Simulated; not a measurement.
# Ca2S2Br8, r2SCAN: a self-consistent calculation at fixed positions

Program: an electronic-structure code (development build), plane waves with its own PAW datasets. The cell is a known structure type with other elements put in, at an estimated volume. It was generated, and needn't be a real material.

## Input

Lengths are in Å, energies in eV and positions fractional. Keys for the starting density, mixing and convergence are left out.

```yaml
crystal:
  lattice:
    - [-9.111704, 0.0, 0.0]
    - [0.0, -4.550673, 4.061547]
    - [0.0, 4.550673, 4.061547]
  atoms:
    - { symbol: Ca, position: [0.25, 0.34631, 0.34631] }
    - { symbol: Ca, position: [0.75, 0.65369, 0.65369] }
    - { symbol: S, position: [0.75, 0.1551, 0.1551] }
    - { symbol: S, position: [0.25, 0.8449, 0.8449] }
    - { symbol: Br, position: [0.75, 0.8438, 0.188] }
    - { symbol: Br, position: [0.75, 0.188, 0.8438] }
    - { symbol: Br, position: [0.25, 0.1562, 0.812] }
    - { symbol: Br, position: [0.25, 0.812, 0.1562] }
    - { symbol: Br, position: [0.9202, 0.2976, 0.2976] }
    - { symbol: Br, position: [0.5798, 0.2976, 0.2976] }
    - { symbol: Br, position: [0.4202, 0.7024, 0.7024] }
    - { symbol: Br, position: [0.0798, 0.7024, 0.7024] }
kpoints:
  mp_grid: { grid: [2, 3, 3], shift: [0.5, 0.0, 0.0] }
magnetization:
  spin_polarized: false
scf:
  occupations: { method: fermi_dirac, width: 0.0113 }
  lower_state_search: "off"
hamiltonian:
  pseudopotentials: { kind: paw }
  xc: r2scan
basis:
  ecutwfc: 500
```

## Result

- Free energy: -27781.9663 eV per cell, -2315.1639 eV per atom (its zero depends on the PAW datasets)
- Energy extrapolated to zero smearing: -27781.9635 eV per cell
- Valence electrons: 88
- k-points at the start of the run: 4
- Spin: not polarised

Electrons near each atom are the smooth valence density's integral over a sphere (radii in Å: Ca 1.40, S 1.32, Br 1.40). The spheres may overlap, only waves up to 11 Å⁻¹ are summed, and the values aren't ionic charges.

| Atom | Electrons |
|---|---|
| Ca 1 | 8.34 |
| Ca 2 | 8.34 |
| S 3 | 7.21 |
| S 4 | 7.21 |
| Br 5 | 6.58 |
| Br 6 | 6.58 |
| Br 7 | 6.58 |
| Br 8 | 6.58 |
| Br 9 | 6.61 |
| Br 10 | 6.61 |
| Br 11 | 6.61 |
| Br 12 | 6.61 |

Long-wave Fourier components of the smooth valence density, as its integral over the cell times exp(-iG·r), in electrons:

| h k l | d, Å | Re | Im |
|---|---|---|---|
| 0 0 1 | 6.060 | -0.20 | 0.00 |
| 0 1 0 | 6.060 | -0.20 | 0.00 |
| 1 0 1 | 5.046 | 4.98 | 0.00 |
| 1 0 -1 | 5.046 | -4.98 | 0.00 |
| 1 1 0 | 5.046 | 4.98 | 0.00 |
| 1 -1 0 | 5.046 | -4.98 | 0.00 |
| 2 0 0 | 4.556 | -30.9 | 0.00 |
| 0 1 -1 | 4.551 | 31.0 | 0.00 |
| 0 1 1 | 4.061 | -4.64 | 0.00 |
| 1 1 1 | 3.710 | 17.2 | 0.00 |
| 1 -1 -1 | 3.710 | -17.2 | 0.00 |
| 2 0 1 | 3.642 | -5.99 | 0.00 |
| 2 0 -1 | 3.642 | -5.99 | 0.00 |
| 2 1 0 | 3.642 | -5.99 | 0.00 |

This state isn't known to be the ground state.
